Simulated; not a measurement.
# TlC, PBE: a self-consistent calculation at fixed positions

Program: an electronic-structure code (development build), plane waves with its own PAW datasets. The cell is a slab in vacuum. It was generated, and needn't be a real material.

## Input

Lengths are in Å, energies in eV and positions fractional. Keys for the starting density, mixing and convergence are left out.

```yaml
crystal:
  lattice:
    - [3.960076, 0.0, 0.0]
    - [0.004741, -4.15617, 0.0]
    - [0.0, 0.0, 19.48368633]
  atoms:
    - { symbol: Tl, position: [0.012316, 0.919634, 0.43626241] }
    - { symbol: C, position: [0.475615, 0.490499, 0.56373759] }
kpoints:
  mp_grid: { grid: [5, 4, 1], shift: [0.0, 0.5, 0.0] }
magnetization:
  spin_polarized: false
scf:
  occupations: { method: fermi_dirac }
  lower_state_search: "off"
hamiltonian:
  pseudopotentials: { kind: paw }
  xc: pbe
efield:
  axis: 3
  dipole_correction: true
  amplitude: 0.13
basis:
  ecutwfc: 420
```

## Result

- Free energy: -11686.9078 eV per cell, -5843.4539 eV per atom (its zero depends on the PAW datasets)
- Energy extrapolated to zero smearing: -11686.8321 eV per cell
- Valence electrons: 17
- k-points at the start of the run: 10
- Spin: not polarised

Electrons near each atom are the smooth valence density's integral over a sphere (radii in Å: Tl 1.40, C 1.06). The spheres may overlap, only waves up to 11 Å⁻¹ are summed, and the values aren't ionic charges.

| Atom | Electrons |
|---|---|
| Tl 1 | 11.10 |
| C 2 | 2.86 |

Long-wave Fourier components of the smooth valence density, as its integral over the cell times exp(-iG·r), in electrons:

| h k l | d, Å | Re | Im |
|---|---|---|---|
| 0 0 1 | 19.484 | -15.4 | -3.38 |
| 0 0 2 | 9.742 | 11.0 | 5.90 |
| 0 0 3 | 6.495 | -5.27 | -7.05 |
| 0 0 4 | 4.871 | -0.40 | 6.76 |
| 0 1 0 | 4.156 | 5.04 | 4.18 |
| 0 1 1 | 4.065 | -2.82 | -7.92 |
| 0 1 -1 | 4.065 | -6.31 | 0.33 |
| 1 0 0 | 3.960 | 5.96 | -1.09 |
| 0 0 5 | 3.897 | 4.77 | -5.39 |
| 1 0 1 | 3.881 | -5.51 | -3.39 |
| 1 0 -1 | 3.881 | -5.30 | 5.37 |
| 0 1 2 | 3.823 | 0.19 | 10.0 |
| 0 1 -2 | 3.823 | 6.37 | -4.52 |
| 1 0 2 | 3.669 | 4.08 | 7.01 |

This state isn't known to be the ground state.
